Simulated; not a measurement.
# H8F2N2, a composed functional: a self-consistent calculation at fixed positions

Program: an electronic-structure code (development build), plane waves with its own PAW datasets. The cell is strained, with displaced atoms. It was generated, and needn't be a real material.

## Input

Lengths are in Å, energies in eV and positions fractional. Keys for the starting density, mixing and convergence are left out.

```yaml
crystal:
  lattice:
    - [2.357049, 4.092431, -0.035127]
    - [-2.134943, 3.964198, 0.16636]
    - [-0.325159, 0.122274, 6.901096]
  atoms:
    - { symbol: H, position: [0.44757, 0.091806, 0.430936] }
    - { symbol: H, position: [0.921718, 0.533891, 0.930588] }
    - { symbol: H, position: [0.462637, 0.461237, 0.431994] }
    - { symbol: H, position: [0.542501, 0.919226, 0.927995] }
    - { symbol: H, position: [0.075997, 0.465026, 0.425248] }
    - { symbol: H, position: [0.533635, 0.538818, 0.935575] }
    - { symbol: H, position: [0.333882, 0.326086, 0.218835] }
    - { symbol: H, position: [0.665026, 0.681581, 0.722392] }
    - { symbol: F, position: [0.324811, 0.338261, 0.003532] }
    - { symbol: F, position: [0.662894, 0.670715, 0.5011] }
    - { symbol: "N", position: [0.340205, 0.338963, 0.383606] }
    - { symbol: "N", position: [0.662502, 0.682149, 0.884864] }
kpoints:
  mp_grid: { grid: [5, 5, 3], shift: [0.0, 0.5, 0.5] }
magnetization:
  spin_polarized: false
scf:
  occupations: { method: gaussian, width: 0.0164 }
  lower_state_search: "off"
hamiltonian:
  pseudopotentials: { kind: paw }
  xc:
    exchange: { pbe: { weight: 1.0, kappa: 0.994, mu: 0.2167 } }
    correlation: lda
total_charge: 1
basis:
  ecutwfc: 420
```

## Result

- Free energy: -2550.3577 eV per cell, -212.5298 eV per atom (its zero depends on the PAW datasets)
- Energy extrapolated to zero smearing: -2550.3569 eV per cell
- Valence electrons: 31
- k-points at the start of the run: 38
- Spin: not polarised

Electrons near each atom are the smooth valence density's integral over a sphere (radii in Å: H 0.66, F 0.96, N 1.02). The spheres may overlap, only waves up to 11 Å⁻¹ are summed, and the values aren't ionic charges.

| Atom | Electrons |
|---|---|
| H 1 | 1.04 |
| H 2 | 0.86 |
| H 3 | 0.88 |
| H 4 | 1.01 |
| H 5 | 0.77 |
| H 6 | 0.75 |
| H 7 | 0.76 |
| H 8 | 0.78 |
| F 9 | 6.56 |
| F 10 | 6.55 |
| N 11 | 5.48 |
| N 12 | 5.46 |

Long-wave Fourier components of the smooth valence density, as its integral over the cell times exp(-iG·r), in electrons:

| h k l | d, Å | Re | Im |
|---|---|---|---|
| 0 0 1 | 6.876 | 0.06 | -0.15 |
| 1 1 0 | 4.021 | -12.3 | 0.27 |
| 1 0 0 | 4.009 | -12.2 | -0.24 |
| 0 1 0 | 3.815 | -11.7 | 0.42 |
| 1 0 -1 | 3.565 | 6.45 | -4.50 |
| 1 1 1 | 3.530 | 5.56 | 3.90 |
| 0 1 1 | 3.483 | -6.11 | -3.73 |
| 0 0 2 | 3.438 | 13.6 | 9.47 |
| 1 1 -1 | 3.415 | -6.39 | 4.45 |
| 1 0 1 | 3.370 | -5.43 | -4.32 |
| 0 1 -1 | 3.206 | 5.85 | -4.48 |
| 1 0 -2 | 2.697 | -5.44 | 3.64 |
| 0 1 2 | 2.688 | -6.01 | -3.26 |
| 1 1 2 | 2.663 | -5.73 | -3.68 |

This state isn't known to be the ground state.
